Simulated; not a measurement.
# LuN, r2SCAN: a self-consistent calculation at fixed positions

Program: an electronic-structure code (development build), plane waves with its own PAW datasets. The cell is a known structure type with other elements put in, at an estimated volume. It was generated, and needn't be a real material.

## Input

Lengths are in Å, energies in eV and positions fractional. Keys for the starting density, mixing and convergence are left out.

```yaml
crystal:
  lattice:
    - [3.310747, 0.0, 0.0]
    - [0.0, 3.310747, 0.0]
    - [0.0, 0.0, 3.310747]
  atoms:
    - { symbol: Lu, position: [0.0, 0.0, 0.0] }
    - { symbol: "N", position: [0.5, 0.5, 0.5] }
kpoints:
  mp_grid: { grid: [5, 5, 5], shift: [0.0, 0.0, 0.0] }
magnetization:
  spin_polarized: false
scf:
  occupations: { method: cold, width: 0.2383 }
  lower_state_search: "off"
hamiltonian:
  pseudopotentials: { kind: paw }
  xc: r2scan
basis:
  ecutwfc: 500
```

## Result

- Free energy: -15128.9147 eV per cell, -7564.4574 eV per atom (its zero depends on the PAW datasets)
- Energy extrapolated to zero smearing: -15128.9150 eV per cell
- Valence electrons: 30
- k-points at the start of the run: 10
- Spin: not polarised

Electrons near each atom are the smooth valence density's integral over a sphere (radii in Å: Lu 1.40, N 1.02). The spheres may overlap, only waves up to 11 Å⁻¹ are summed, and the values aren't ionic charges.

| Atom | Electrons |
|---|---|
| Lu 1 | 22.60 |
| N 2 | 4.55 |

Long-wave Fourier components of the smooth valence density, as the integral over the cell of the density times exp(-iG·r), in electrons:

| h k l | d, Å | Re | Im |
|---|---|---|---|
| 0 0 1 | 3.311 | 14.2 | 0.00 |
| 0 1 0 | 3.311 | 14.2 | 0.00 |
| 1 0 0 | 3.311 | 14.2 | 0.00 |
| 0 1 1 | 2.341 | 17.1 | 0.00 |
| 0 1 -1 | 2.341 | 17.1 | 0.00 |
| 1 0 1 | 2.341 | 17.1 | 0.00 |
| 1 0 -1 | 2.341 | 17.1 | 0.00 |
| 1 1 0 | 2.341 | 17.1 | 0.00 |
| 1 -1 0 | 2.341 | 17.1 | 0.00 |
| 1 1 1 | 1.911 | 10.4 | 0.00 |
| 1 1 -1 | 1.911 | 10.4 | 0.00 |
| 1 -1 1 | 1.911 | 10.4 | 0.00 |
| 1 -1 -1 | 1.911 | 10.4 | 0.00 |
| 0 0 2 | 1.655 | 11.2 | 0.00 |

This state isn't known to be the ground state.
